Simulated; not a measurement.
# Br6Ir2Cl, r2SCAN: a self-consistent calculation at fixed positions

Program: an electronic-structure code (development build), plane waves with its own PAW datasets. The cell is a crystal's, with a point defect. It was generated, and needn't be a real material.

## Input

Lengths are in Å, energies in eV and positions fractional. Keys for the starting density, mixing and convergence are left out.

```yaml
crystal:
  lattice:
    - [6.395439, -0.046671, -0.06049]
    - [3.23839, -5.567423, 0.010224]
    - [2.121144, 0.029209, -6.124357]
  atoms:
    - { symbol: Br, position: [0.417884, 0.650412, 0.229581] }
    - { symbol: Br, position: [0.927524, 0.654856, 0.77277] }
    - { symbol: Br, position: [0.587799, 0.336188, 0.777234] }
    - { symbol: Br, position: [0.078549, 0.355194, 0.228394] }
    - { symbol: Ir, position: [0.184235, 0.661518, 0.005311] }
    - { symbol: Ir, position: [0.838504, 0.337818, 0.995763] }
    - { symbol: Br, position: [0.227406, 0.001325, 0.777077] }
    - { symbol: Br, position: [0.781827, 0.994527, 0.23008] }
    - { symbol: Cl, position: [0.630333, 0.673357, 0.454811] }
kpoints:
  mp_grid: { grid: [4, 3, 3], shift: [0.0, 0.0, 0.0] }
magnetization:
  spin_polarized: false
scf:
  occupations: { method: fermi_dirac, width: 0.026 }
  lower_state_search: "off"
hamiltonian:
  pseudopotentials: { kind: paw }
  xc: r2scan
basis:
  ecutwfc: 500
```

## Result

- Free energy: -41738.2513 eV per cell, -4637.5835 eV per atom (its zero depends on the PAW datasets)
- Energy extrapolated to zero smearing: -41738.2391 eV per cell
- Valence electrons: 83
- k-points at the start of the run: 19
- Spin: not polarised

Electrons near each atom are the smooth valence density's integral over a sphere (radii in Å: Br 1.40, Ir 1.40, Cl 1.28). The spheres may overlap, only waves up to 11 Å⁻¹ are summed, and the values aren't ionic charges.

| Atom | Electrons |
|---|---|
| Br 1 | 6.33 |
| Br 2 | 6.14 |
| Br 3 | 6.18 |
| Br 4 | 6.15 |
| Ir 5 | 16.06 |
| Ir 6 | 15.99 |
| Br 7 | 6.18 |
| Br 8 | 6.14 |
| Cl 9 | 6.30 |

Long-wave Fourier components of the smooth valence density, as its integral over the cell times exp(-iG·r), in electrons:

| h k l | d, Å | Re | Im |
|---|---|---|---|
| 0 0 1 | 6.104 | 28.6 | -1.78 |
| 0 1 0 | 5.543 | -19.1 | 5.18 |
| 1 1 0 | 5.334 | 13.9 | -5.57 |
| 1 0 0 | 5.251 | 11.2 | 3.10 |
| 1 1 1 | 4.761 | 15.8 | 4.12 |
| 1 0 1 | 4.747 | 16.6 | -3.72 |
| 0 1 -1 | 4.134 | -13.3 | -5.44 |
| 0 1 1 | 4.074 | -8.83 | -3.15 |
| 1 1 -1 | 3.539 | 12.8 | 2.88 |
| 1 0 -1 | 3.495 | 12.9 | -4.58 |
| 1 2 0 | 3.176 | -16.2 | 1.72 |
| 2 1 1 | 3.154 | 16.5 | -5.44 |
| 1 -1 0 | 3.124 | -16.5 | 2.43 |
| 1 0 2 | 3.069 | 3.62 | 0.12 |

This state isn't known to be the ground state.
